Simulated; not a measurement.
# MnGa6Gd2, PBE: a self-consistent calculation at fixed positions

Program: an electronic-structure code (development build), plane waves with its own PAW datasets. The cell is strained, with displaced atoms. It was generated, and needn't be a real material.

## Input

Lengths are in Å, energies in eV and positions fractional. Keys for the starting density, mixing and convergence are left out.

```yaml
crystal:
  lattice:
    - [-0.078228, 4.401783, 4.364998]
    - [4.199041, 0.00177, 4.285]
    - [4.301845, 4.424589, -0.101034]
  atoms:
    - { symbol: Mn, position: [0.525737, 0.501744, 0.498745] }
    - { symbol: Ga, position: [0.794597, 0.22926, 0.220545] }
    - { symbol: Ga, position: [0.224704, 0.779547, 0.230856] }
    - { symbol: Ga, position: [0.250335, 0.775053, 0.790524] }
    - { symbol: Ga, position: [0.799305, 0.195638, 0.773986] }
    - { symbol: Ga, position: [0.201336, 0.196221, 0.788252] }
    - { symbol: Ga, position: [0.78045, 0.785831, 0.214609] }
    - { symbol: Gd, position: [0.266951, 0.252297, 0.234216] }
    - { symbol: Gd, position: [0.722063, 0.806094, 0.725019] }
kpoints:
  mp_grid: { grid: [4, 4, 4], shift: [0.5, 0.0, 0.0] }
magnetization:
  spin_polarized: false
scf:
  occupations: { method: fermi_dirac }
  lower_state_search: "off"
hamiltonian:
  pseudopotentials: { kind: paw }
  xc: pbe
basis:
  ecutwfc: 420
```

## Result

- Free energy: -45250.8868 eV per cell, -5027.8763 eV per atom (its zero depends on the PAW datasets)
- Energy extrapolated to zero smearing: -45250.0231 eV per cell
- Valence electrons: 129
- k-points at the start of the run: 32
- Spin: not polarised

Electrons near each atom are the smooth valence density's integral over a sphere (radii in Å: Mn 1.40, Ga 1.40, Gd 1.40). The spheres may overlap, only waves up to 11 Å⁻¹ are summed, and the values aren't ionic charges.

| Atom | Electrons |
|---|---|
| Mn 1 | 14.65 |
| Ga 2 | 12.22 |
| Ga 3 | 12.16 |
| Ga 4 | 12.29 |
| Ga 5 | 12.25 |
| Ga 6 | 12.28 |
| Ga 7 | 12.19 |
| Gd 8 | 15.93 |
| Gd 9 | 15.94 |

Long-wave Fourier components of the smooth valence density, as its integral over the cell times exp(-iG·r), in electrons:

| h k l | d, Å | Re | Im |
|---|---|---|---|
| 0 0 1 | 5.120 | -0.88 | -0.46 |
| 1 0 0 | 5.085 | -3.25 | 1.45 |
| 1 1 1 | 4.962 | 0.95 | 1.85 |
| 0 1 0 | 4.959 | 6.95 | 0.02 |
| 1 0 1 | 4.412 | 8.59 | -7.24 |
| 1 1 0 | 4.373 | 9.80 | -3.48 |
| 0 1 1 | 4.287 | 8.41 | 4.75 |
| 1 0 -1 | 3.127 | 16.7 | -4.20 |
| 0 1 -1 | 3.113 | 16.2 | -9.02 |
| 2 1 1 | 3.099 | 15.9 | -10.2 |
| 1 1 2 | 3.083 | 16.0 | 6.63 |
| 1 -1 0 | 3.066 | 15.2 | 7.59 |
| 1 2 1 | 2.999 | 16.8 | -3.88 |
| 1 1 -1 | 2.670 | -13.7 | -0.35 |

This state isn't known to be the ground state.
